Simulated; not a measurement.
# Be4Co4, a composed functional: a self-consistent calculation at fixed positions

Program: an electronic-structure code (development build), plane waves with its own PAW datasets. The cell is strained, with displaced atoms. It was generated, and needn't be a real material.

## Input

Lengths are in Å, energies in eV and positions fractional. Keys for the starting density, mixing and convergence are left out.

```yaml
crystal:
  lattice:
    - [2.542156, 2.536378, -2.64993]
    - [-2.562739, 2.570975, 2.663944]
    - [2.664363, -0.003284, 2.768852]
  atoms:
    - { symbol: Be, position: [0.974188, 0.981054, 0.012064] }
    - { symbol: Be, position: [0.516507, 0.502102, 0.000497] }
    - { symbol: Be, position: [0.790069, 0.292339, 0.48767] }
    - { symbol: Be, position: [0.245899, 0.748473, 0.472987] }
    - { symbol: Co, position: [0.23538, 0.254845, 0.499968] }
    - { symbol: Co, position: [0.74182, 0.729591, 0.48693] }
    - { symbol: Co, position: [0.497707, 0.01337, 0.003637] }
    - { symbol: Co, position: [0.004409, 0.485193, 0.011353] }
kpoints:
  mp_grid: { grid: [4, 4, 5], shift: [0.0, 0.5, 0.5] }
magnetization:
  spin_polarized: false
scf:
  occupations: { method: methfessel_paxton, width: 0.0127 }
  lower_state_search: "off"
hamiltonian:
  pseudopotentials: { kind: paw }
  xc: { exchange: r2scan, correlation: pbe }
basis:
  ecutwfc: 500
```

## Result

- Free energy: -20897.1981 eV per cell, -2612.1498 eV per atom (its zero depends on the PAW datasets)
- Energy extrapolated to zero smearing: -20897.1980 eV per cell
- Valence electrons: 76
- k-points at the start of the run: 40
- Spin: not polarised

Electrons near each atom are the smooth valence density's integral over a sphere (radii in Å: Be 1.31, Co 1.39). The spheres may overlap, only waves up to 11 Å⁻¹ are summed, and the values aren't ionic charges.

| Atom | Electrons |
|---|---|
| Be 1 | 2.51 |
| Be 2 | 2.56 |
| Be 3 | 2.78 |
| Be 4 | 2.54 |
| Co 5 | 17.16 |
| Co 6 | 17.17 |
| Co 7 | 17.05 |
| Co 8 | 17.26 |

Long-wave Fourier components of the smooth valence density, as its integral over the cell times exp(-iG·r), in electrons:

| h k l | d, Å | Re | Im |
|---|---|---|---|
| 0 1 0 | 4.215 | -2.64 | -2.49 |
| 1 0 0 | 4.178 | 0.91 | -0.29 |
| 0 0 1 | 3.840 | 0.02 | -2.85 |
| 1 -1 0 | 3.681 | 0.01 | 0.86 |
| 0 1 1 | 2.868 | 3.14 | -1.28 |
| 1 0 -1 | 2.861 | -1.67 | 0.27 |
| 0 1 -1 | 2.810 | 1.19 | -2.66 |
| 1 0 1 | 2.794 | 0.23 | -0.94 |
| 1 -1 -1 | 2.711 | -45.6 | -0.53 |
| 1 -1 1 | 2.607 | -44.7 | -0.07 |
| 1 1 0 | 2.554 | -44.3 | -2.88 |
| 1 -2 0 | 2.220 | -3.75 | -3.98 |
| 2 -1 0 | 2.204 | 2.47 | 3.01 |
| 1 1 -1 | 2.128 | 0.07 | 0.83 |

This state isn't known to be the ground state.
